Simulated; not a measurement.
# Sc2Al2O2Ge2, a composed functional: a self-consistent calculation at fixed positions

Program: an electronic-structure code (development build), plane waves with its own PAW datasets. The cell is a known structure type with other elements put in, at an estimated volume. It was generated, and needn't be a real material.

## Input

Lengths are in Å, energies in eV and positions fractional. Keys for the starting density, mixing and convergence are left out.

```yaml
crystal:
  lattice:
    - [1.744826, 3.022121, 0.0]
    - [-1.744826, 3.022121, 0.0]
    - [0.0, -2.014748, 10.74618]
  atoms:
    - { symbol: Sc, position: [0.0, 0.0, 0.0] }
    - { symbol: Sc, position: [0.5, 0.5, 0.5] }
    - { symbol: Al, position: [0.73919, 0.73919, 0.21757] }
    - { symbol: Al, position: [0.26081, 0.26081, 0.78243] }
    - { symbol: O, position: [0.19972, 0.19972, 0.59916] }
    - { symbol: O, position: [0.80028, 0.80028, 0.40084] }
    - { symbol: Ge, position: [0.61816, 0.61816, 0.85448] }
    - { symbol: Ge, position: [0.38184, 0.38184, 0.14552] }
kpoints:
  mp_grid: { grid: [4, 4, 1], shift: [0, 0, 0] }
magnetization:
  spin_polarized: false
scf:
  occupations: { method: methfessel_paxton, width: 0.0173 }
hamiltonian:
  pseudopotentials: { kind: paw }
  xc:
    exchange: pbe
    correlation: pbe
    exx: { coeff: 0.188, omega: 0.205 }
basis:
  ecutwfc: 420
```

## Result

The hybrid ran on the mesh above. Its free energy and density were then corrected to a 6×6×2 mesh, by adding the change that a PBE run showed between the two meshes.

- Free energy: -15076.4280 eV per cell, -1884.5535 eV per atom (its zero depends on the PAW datasets)
- Valence electrons: 68
- k-points at the start of the run: 7
- Spin: not polarised

Electrons near each atom are the smooth valence density's integral over a sphere (radii in Å: Sc 1.40, Al 1.40, O 0.95, Ge 1.40). The spheres may overlap, only waves up to 11 Å⁻¹ are summed, and the values aren't ionic charges.

| Atom | Electrons |
|---|---|
| Sc 1 | 10.10 |
| Sc 2 | 9.40 |
| Al 3 | 3.12 |
| Al 4 | 3.12 |
| O 5 | 5.70 |
| O 6 | 5.70 |
| Ge 7 | 13.98 |
| Ge 8 | 13.98 |

Long-wave Fourier components of the smooth valence density, as its integral over the cell times exp(-iG·r), in electrons:

| h k l | d, Å | Re | Im |
|---|---|---|---|
| 0 0 1 | 10.746 | 8.17 | 0.00 |
| 0 0 2 | 5.373 | 11.7 | 0.00 |
| 0 0 3 | 3.582 | -18.0 | 0.00 |
| 0 1 0 | 3.009 | -11.6 | 0.00 |
| 1 0 0 | 3.009 | -11.6 | 0.00 |
| 1 1 -1 | 3.009 | -11.6 | 0.00 |
| 0 1 -1 | 2.970 | 5.87 | 0.00 |
| 1 0 -1 | 2.970 | 5.87 | 0.00 |
| 1 1 0 | 2.970 | 5.86 | 0.00 |
| 0 1 1 | 2.830 | -3.46 | 0.00 |
| 1 0 1 | 2.830 | -3.46 | 0.00 |
| 1 1 -2 | 2.830 | -3.44 | 0.00 |
| 0 1 -2 | 2.736 | 24.0 | 0.00 |
| 1 0 -2 | 2.736 | 24.0 | 0.00 |

This state isn't known to be the ground state.
